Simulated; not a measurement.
# Tl3Pt3, a composed functional: a self-consistent calculation at fixed positions

Program: an electronic-structure code (development build), plane waves with its own PAW datasets. The cell is a known structure type with other elements put in, at an estimated volume, with no exact symmetry. It was generated, and needn't be a real material.

## Input

Lengths are in Å, energies in eV and positions fractional. Keys for the starting density, mixing and convergence are left out.

```yaml
crystal:
  lattice:
    - [2.83896523, 4.93604569, 0.00259296]
    - [-2.85481233, 4.94519516, 0.00334628]
    - [-0.00062337, 0.00283865, 4.71750615]
  atoms:
    - { symbol: Tl, position: [0.465462, 0.51842, 0.949854] }
    - { symbol: Tl, position: [0.544648, 0.957193, 0.014742] }
    - { symbol: Tl, position: [0.003872, 0.515435, 0.991926] }
    - { symbol: Pt, position: [0.028823, 0.003776, 0.027745] }
    - { symbol: Pt, position: [0.315419, 0.346498, 0.48965] }
    - { symbol: Pt, position: [0.649848, 0.649978, 0.487137] }
kpoints:
  mp_grid: { grid: [4, 4, 4], shift: [0.5, 0.0, 0.5] }
magnetization:
  spin_polarized: false
scf:
  occupations: { method: fermi_dirac }
  lower_state_search: "off"
hamiltonian:
  pseudopotentials: { kind: paw }
  xc: { exchange: { slater: 0.56, rpw86: 0.44 }, correlation: lyp }
basis:
  ecutwfc: 420
```

## Result

- Free energy: -70739.5895 eV per cell, -11789.9316 eV per atom (its zero depends on the PAW datasets)
- Energy extrapolated to zero smearing: -70739.5222 eV per cell
- Valence electrons: 93
- k-points at the start of the run: 32
- Spin: not polarised

Electrons near each atom are the smooth valence density's integral over a sphere (radii in Å: Tl 1.40, Pt 1.40). The spheres may overlap, only waves up to 11 Å⁻¹ are summed, and the values aren't ionic charges.

| Atom | Electrons |
|---|---|
| Tl 1 | 11.60 |
| Tl 2 | 11.55 |
| Tl 3 | 11.59 |
| Pt 4 | 16.86 |
| Pt 5 | 16.82 |
| Pt 6 | 16.86 |

Long-wave Fourier components of the smooth valence density, as its integral over the cell times exp(-iG·r), in electrons:

| h k l | d, Å | Re | Im |
|---|---|---|---|
| 1 1 0 | 4.941 | -7.71 | -2.17 |
| 0 1 0 | 4.940 | -12.5 | 4.24 |
| 1 0 0 | 4.926 | -9.32 | -3.90 |
| 0 0 1 | 4.718 | 13.9 | -2.00 |
| 1 1 1 | 3.414 | 12.6 | 1.95 |
| 0 1 1 | 3.413 | 18.2 | -0.96 |
| 0 1 -1 | 3.410 | 18.2 | 8.10 |
| 1 1 -1 | 3.410 | 14.5 | -0.84 |
| 1 0 1 | 3.408 | 17.1 | -2.91 |
| 1 0 -1 | 3.407 | 16.2 | 1.94 |
| 1 2 0 | 2.855 | 23.8 | -2.70 |
| 2 1 0 | 2.847 | 23.2 | -2.22 |
| 1 -1 0 | 2.847 | 24.8 | 5.42 |
| 2 2 0 | 2.470 | 12.9 | -6.52 |

This state isn't known to be the ground state.
